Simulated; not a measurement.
# CdI2Te4, r2SCAN: a self-consistent calculation at fixed positions

Program: an electronic-structure code (development build), plane waves with its own PAW datasets. The cell is a known structure type with other elements put in, then strained and with its atoms displaced. It was generated, and needn't be a real material.

## Input

Lengths are in Å, energies in eV and positions fractional. Keys for the starting density, mixing and convergence are left out.

```yaml
crystal:
  lattice:
    - [-0.031166, 6.794258, -0.04781]
    - [6.753831, -0.031166, -0.033069]
    - [3.394377, 3.429322, -6.874974]
  atoms:
    - { symbol: Cd, position: [0.004305, 0.979834, 0.010393] }
    - { symbol: I, position: [0.471832, 0.510129, 0.005069] }
    - { symbol: I, position: [0.774823, 0.246302, 0.471942] }
    - { symbol: Te, position: [0.409281, 0.417622, 0.716736] }
    - { symbol: Te, position: [0.62656, 0.136215, 0.26819] }
    - { symbol: Te, position: [0.890358, 0.859202, 0.722206] }
    - { symbol: Te, position: [0.123139, 0.617209, 0.253369] }
kpoints:
  mp_grid: { grid: [3, 3, 3], shift: [0.5, 0.0, 0.0] }
magnetization:
  spin_polarized: false
scf:
  occupations: { method: fermi_dirac }
  lower_state_search: "off"
hamiltonian:
  pseudopotentials: { kind: paw }
  xc: r2scan
basis:
  ecutwfc: 500
```

## Result

- Free energy: -51298.7476 eV per cell, -7328.3925 eV per atom (its zero depends on the PAW datasets)
- Energy extrapolated to zero smearing: -51298.6851 eV per cell
- Valence electrons: 118
- k-points at the start of the run: 14
- Spin: not polarised

Electrons near each atom are the smooth valence density's integral over a sphere (radii in Å: Cd 1.40, I 1.40, Te 1.40). The spheres may overlap, only waves up to 11 Å⁻¹ are summed, and the values aren't ionic charges.

| Atom | Electrons |
|---|---|
| Cd 1 | 18.52 |
| I 2 | 15.02 |
| I 3 | 15.06 |
| Te 4 | 13.97 |
| Te 5 | 14.05 |
| Te 6 | 13.99 |
| Te 7 | 14.09 |

Long-wave Fourier components of the smooth valence density, as its integral over the cell times exp(-iG·r), in electrons:

| h k l | d, Å | Re | Im |
|---|---|---|---|
| 0 0 1 | 6.834 | 11.1 | -4.58 |
| 1 0 1 | 6.118 | 3.90 | -20.3 |
| 0 1 1 | 6.078 | -4.41 | 15.3 |
| 1 0 0 | 6.050 | 4.98 | 12.8 |
| 0 1 0 | 6.031 | -0.91 | -8.57 |
| 1 -1 0 | 4.812 | 16.2 | 0.94 |
| 1 1 1 | 4.767 | 17.0 | 0.32 |
| 1 1 2 | 3.941 | 39.4 | -41.8 |
| 1 -1 1 | 3.940 | 37.8 | 44.3 |
| 1 -1 -1 | 3.929 | 34.4 | -46.8 |
| 1 1 0 | 3.879 | 44.7 | 45.2 |
| 1 0 2 | 3.809 | -0.36 | 6.01 |
| 0 1 2 | 3.794 | 13.6 | -8.86 |
| 0 1 -1 | 3.760 | 9.02 | 16.7 |

This state isn't known to be the ground state.
